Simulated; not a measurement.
# AgMgAs, a composed functional: a self-consistent calculation at fixed positions

Program: an electronic-structure code (development build), plane waves with its own PAW datasets. The cell is a known structure type with other elements put in, then strained and with its atoms displaced. It was generated, and needn't be a real material.

## Input

Lengths are in Å, energies in eV and positions fractional. Keys for the starting density, mixing and convergence are left out.

```yaml
crystal:
  lattice:
    - [0.014945, 3.241702, 3.265975]
    - [3.236032, 0.021234, 3.259686]
    - [3.234001, 3.233383, 0.023265]
  atoms:
    - { symbol: Ag, position: [0.249215, 0.251699, 0.25914] }
    - { symbol: Mg, position: [0.478564, 0.51651, 0.500158] }
    - { symbol: As, position: [0.9871, 0.017931, 0.98946] }
kpoints:
  mp_grid: { grid: [5, 5, 5], shift: [0.5, 0.0, 0.0] }
magnetization:
  spin_polarized: false
scf:
  occupations: { method: fermi_dirac }
  lower_state_search: "off"
hamiltonian:
  pseudopotentials: { kind: paw }
  xc:
    exchange: { pbe: { weight: 1.0, kappa: 0.688, mu: 0.1626 } }
    correlation: pbe
basis:
  ecutwfc: 420
```

## Result

- Free energy: -14286.2018 eV per cell, -4762.0673 eV per atom (its zero depends on the PAW datasets)
- Energy extrapolated to zero smearing: -14286.1923 eV per cell
- Valence electrons: 44
- k-points at the start of the run: 63
- Spin: not polarised

Electrons near each atom are the smooth valence density's integral over a sphere (radii in Å: Ag 1.40, Mg 1.40, As 1.40). The spheres may overlap, only waves up to 11 Å⁻¹ are summed, and the values aren't ionic charges.

| Atom | Electrons |
|---|---|
| Ag 1 | 18.13 |
| Mg 2 | 8.78 |
| As 3 | 13.87 |

Long-wave Fourier components of the smooth valence density, as the integral over the cell of the density times exp(-iG·r), in electrons:

| h k l | d, Å | Re | Im |
|---|---|---|---|
| 1 1 1 | 3.759 | 4.65 | 14.6 |
| 1 0 0 | 3.735 | 3.81 | -14.5 |
| 0 1 0 | 3.726 | 3.53 | -14.9 |
| 0 0 1 | 3.723 | 2.86 | -13.6 |
| 1 1 0 | 3.251 | 4.48 | -0.03 |
| 0 1 1 | 3.228 | 4.46 | -0.35 |
| 1 0 1 | 3.227 | 4.32 | 3.21 |
| 2 1 1 | 2.301 | 24.1 | 1.38 |
| 1 2 1 | 2.296 | 24.1 | -1.82 |
| 1 1 2 | 2.287 | 24.0 | -0.20 |
| 1 0 -1 | 2.284 | 24.0 | 1.58 |
| 0 1 -1 | 2.280 | 23.8 | -1.60 |
| 1 -1 0 | 2.277 | 23.7 | 3.16 |
| 2 2 1 | 1.966 | 0.74 | -8.39 |

This state isn't known to be the ground state.
